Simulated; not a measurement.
# NaCrSe2, a composed functional: a self-consistent calculation at fixed positions

Program: an electronic-structure code (development build), plane waves with its own PAW datasets. The cell is a known structure type with other elements put in, then strained and with its atoms displaced. It was generated, and needn't be a real material.

## Input

Lengths are in Å, energies in eV and positions fractional. Keys for the starting density, mixing and convergence are left out.

```yaml
crystal:
  lattice:
    - [1.840445, 3.209885, 0.030658]
    - [-1.874368, 3.229471, 0.005648]
    - [0.057026, -2.108132, 6.761541]
  atoms:
    - { symbol: Na, position: [0.472808, 0.477333, 0.502811] }
    - { symbol: Cr, position: [0.01421, 0.972542, 0.986039], spin: 3.0 }
    - { symbol: Se, position: [0.244786, 0.289354, 0.828497] }
    - { symbol: Se, position: [0.726324, 0.771604, 0.201433] }
kpoints:
  mp_grid: { grid: [6, 6, 3], shift: [0, 0, 0] }
magnetization:
  spin_polarized: true
scf:
  occupations: { method: fermi_dirac }
hamiltonian:
  pseudopotentials: { kind: paw }
  xc:
    exchange: pbe
    correlation: pbe
    exx: { coeff: 0.309, omega: 0.176 }
basis:
  ecutwfc: 420
```

## Result

- Free energy: -15808.7378 eV per cell, -3952.1845 eV per atom (its zero depends on the PAW datasets)
- Energy extrapolated to zero smearing: -15808.7378 eV per cell
- Valence electrons: 55
- k-points at the start of the run: 56
- Spin: collinear
- Total spin moment of the cell: about 3.0 μB

Electrons near each atom are the smooth valence density's integral over a sphere (radii in Å: Na 1.40, Cr 1.40, Se 1.40). The spheres may overlap, only waves up to 11 Å⁻¹ are summed, and the values aren't ionic charges. The spin moments are the program's own, from other spheres that don't overlap.

| Atom | Electrons | Spin moment, μB |
|---|---|---|
| Na 1 | 8.26 | 0.00 |
| Cr 2 | 13.42 | 2.84 |
| Se 3 | 15.38 | -0.08 |
| Se 4 | 15.19 | -0.11 |

Long-wave Fourier components of the smooth valence density, as the integral over the cell of the density times exp(-iG·r), in electrons:

| h k l | d, Å | Re | Im |
|---|---|---|---|
| 0 0 1 | 6.773 | 15.8 | 0.14 |
| 0 0 2 | 3.386 | 0.61 | 4.57 |
| 0 1 0 | 3.189 | 1.57 | 0.90 |
| 1 1 -1 | 3.174 | -3.13 | -2.20 |
| 1 0 0 | 3.172 | 1.63 | -2.15 |
| 0 1 -1 | 3.086 | -4.79 | 3.95 |
| 1 1 0 | 3.079 | -6.18 | 5.11 |
| 1 0 -1 | 3.039 | -4.63 | -4.25 |
| 1 0 1 | 2.731 | 33.4 | 0.90 |
| 0 1 1 | 2.720 | 32.3 | -2.09 |
| 1 1 -2 | 2.705 | 30.3 | 2.75 |
| 1 1 1 | 2.538 | -7.04 | 1.44 |
| 0 1 -2 | 2.537 | -10.9 | -1.03 |
| 1 0 -2 | 2.494 | -10.5 | -6.95 |

This state isn't known to be the ground state.
